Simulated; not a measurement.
# BiAgCs2Br6, a composed functional: a self-consistent calculation at fixed positions

Program: an electronic-structure code (development build), plane waves with its own PAW datasets. The cell is a known structure type with other elements put in, at an estimated volume, with no exact symmetry. It was generated, and needn't be a real material.

## Input

Lengths are in Å, energies in eV and positions fractional. Keys for the starting density, mixing and convergence are left out.

```yaml
crystal:
  lattice:
    - [-0.02824582, 5.58667642, 5.60184049]
    - [5.57696754, -0.01466427, 5.58825894]
    - [5.56559399, 5.56172133, -0.00329172]
  atoms:
    - { symbol: Bi, position: [0.967038, 0.00425, 0.026216] }
    - { symbol: Ag, position: [0.508887, 0.494643, 0.488041] }
    - { symbol: Cs, position: [0.256517, 0.253652, 0.225915] }
    - { symbol: Cs, position: [0.747083, 0.747454, 0.727834] }
    - { symbol: Br, position: [0.245724, 0.763886, 0.244463] }
    - { symbol: Br, position: [0.269343, 0.742522, 0.7619] }
    - { symbol: Br, position: [0.717747, 0.239006, 0.765331] }
    - { symbol: Br, position: [0.74696, 0.254823, 0.229389] }
    - { symbol: Br, position: [0.249512, 0.24462, 0.739309] }
    - { symbol: Br, position: [0.759732, 0.73809, 0.243834] }
kpoints:
  mp_grid: { grid: [3, 3, 3], shift: [0.0, 0.5, 0.0] }
magnetization:
  spin_polarized: false
scf:
  occupations: { method: gaussian, width: 0.0117 }
  lower_state_search: "off"
hamiltonian:
  pseudopotentials: { kind: paw }
  xc: { exchange: r2scan, correlation: pbe }
basis:
  ecutwfc: 500
```

## Result

- Free energy: -48151.2422 eV per cell, -4815.1242 eV per atom (its zero depends on the PAW datasets)
- Energy extrapolated to zero smearing: -48151.2422 eV per cell
- Valence electrons: 94
- k-points at the start of the run: 14
- Spin: not polarised

Electrons near each atom are the smooth valence density's integral over a sphere (radii in Å: Bi 1.40, Ag 1.40, Cs 1.40, Br 1.40). The spheres may overlap, only waves up to 11 Å⁻¹ are summed, and the values aren't ionic charges.

| Atom | Electrons |
|---|---|
| Bi 1 | 12.65 |
| Ag 2 | 17.89 |
| Cs 3 | 6.68 |
| Cs 4 | 6.68 |
| Br 5 | 6.14 |
| Br 6 | 6.13 |
| Br 7 | 6.15 |
| Br 8 | 6.22 |
| Br 9 | 6.13 |
| Br 10 | 6.18 |

Long-wave Fourier components of the smooth valence density, as its integral over the cell times exp(-iG·r), in electrons:

| h k l | d, Å | Re | Im |
|---|---|---|---|
| 1 0 0 | 6.478 | -6.75 | 3.24 |
| 0 1 0 | 6.457 | -4.65 | -0.90 |
| 0 0 1 | 6.439 | -2.87 | -3.10 |
| 1 1 1 | 6.434 | -3.33 | -0.67 |
| 1 1 0 | 5.597 | 26.6 | 2.34 |
| 0 1 1 | 5.585 | 26.8 | -1.87 |
| 1 0 1 | 5.581 | 27.0 | -1.78 |
| 1 -1 0 | 3.962 | 24.9 | -0.37 |
| 1 0 -1 | 3.959 | 24.2 | 2.81 |
| 2 1 1 | 3.956 | 25.0 | 0.64 |
| 0 1 -1 | 3.948 | 25.0 | -0.97 |
| 1 2 1 | 3.947 | 25.0 | 1.81 |
| 1 1 2 | 3.934 | 24.7 | 3.57 |
| 2 1 0 | 3.380 | -7.69 | 4.06 |

This state isn't known to be the ground state.
